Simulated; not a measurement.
# V2F6, r2SCAN +U: a self-consistent calculation at fixed positions

Program: an electronic-structure code (development build), plane waves with its own PAW datasets. The cell is a known structure type with other elements put in, at an estimated volume. It was generated, and needn't be a real material.

## Input

Lengths are in Å, energies in eV and positions fractional. Keys for the starting density, mixing and convergence are left out.

```yaml
crystal:
  lattice:
    - [0.0, 3.93740993, 3.93740993]
    - [3.93740993, 0.0, 3.93740993]
    - [3.93740993, 3.93740993, 0.0]
  atoms:
    - { symbol: V, position: [0.0, 0.0, 0.0], spin: 2.0 }
    - { symbol: V, position: [0.5, 0.5, 0.5], spin: 2.0 }
    - { symbol: F, position: [0.75, 0.25, 0.25] }
    - { symbol: F, position: [0.25, 0.75, 0.75] }
    - { symbol: F, position: [0.25, 0.75, 0.25] }
    - { symbol: F, position: [0.75, 0.25, 0.75] }
    - { symbol: F, position: [0.25, 0.25, 0.75] }
    - { symbol: F, position: [0.75, 0.75, 0.25] }
kpoints:
  mp_grid: { grid: [4, 4, 4], shift: [0.0, 0.0, 0.0] }
magnetization:
  spin_polarized: true
scf:
  occupations: { method: fermi_dirac, width: 0.0596 }
  lower_state_search: full
hamiltonian:
  pseudopotentials: { kind: paw }
  xc: r2scan
  hubbard:
    projectors: all-electron-ortho-atomic
    sites: [{ species: V, l: d, u_eff: 4.47 }]
basis:
  ecutwfc: 500
```

## Result

- Free energy: -10697.3176 eV per cell, -1337.1647 eV per atom (its zero depends on the PAW datasets)
- Energy extrapolated to zero smearing: -10697.3176 eV per cell
- Valence electrons: 68
- k-points at the start of the run: 36 (the crystal's symmetry wasn't imposed)
- Spin: collinear
- Total spin moment of the cell: about 0.0 μB

Electrons near each atom are the smooth valence density's integral over a sphere (radii in Å: V 1.40, F 0.96). The spheres may overlap, only waves up to 11 Å⁻¹ are summed, and the values aren't ionic charges. The spin moments are the program's own, from other spheres that don't overlap.

| Atom | Electrons | Spin moment, μB |
|---|---|---|
| V 1 | 12.44 | -1.58 |
| V 2 | 12.44 | 1.58 |
| F 3 | 6.79 | 0.00 |
| F 4 | 6.79 | 0.00 |
| F 5 | 6.79 | 0.00 |
| F 6 | 6.79 | 0.00 |
| F 7 | 6.79 | 0.00 |
| F 8 | 6.79 | 0.00 |

Long-wave Fourier components of the smooth valence density, as the integral over the cell of the density times exp(-iG·r), in electrons:

| h k l | d, Å | Re | Im |
|---|---|---|---|
| 0 0 1 | 4.546 | -0.03 | 0.00 |
| 1 1 1 | 4.546 | 0.03 | 0.00 |
| 0 1 1 | 3.937 | 31.0 | 0.00 |
| 1 0 1 | 3.937 | 31.0 | 0.00 |
| 1 1 0 | 3.937 | 31.0 | 0.00 |
| 0 1 -1 | 2.784 | 4.75 | 0.00 |
| 1 0 -1 | 2.784 | 4.75 | 0.00 |
| 1 1 2 | 2.784 | 4.85 | 0.00 |
| 1 -1 0 | 2.784 | 4.65 | 0.00 |
| 1 2 1 | 2.784 | 4.75 | 0.00 |
| 2 1 1 | 2.784 | 4.75 | 0.00 |
| 0 1 2 | 2.374 | -0.05 | 0.00 |
| 0 2 1 | 2.374 | 0.06 | 0.00 |
| 1 0 2 | 2.374 | -0.05 | 0.00 |

This state isn't known to be the ground state.
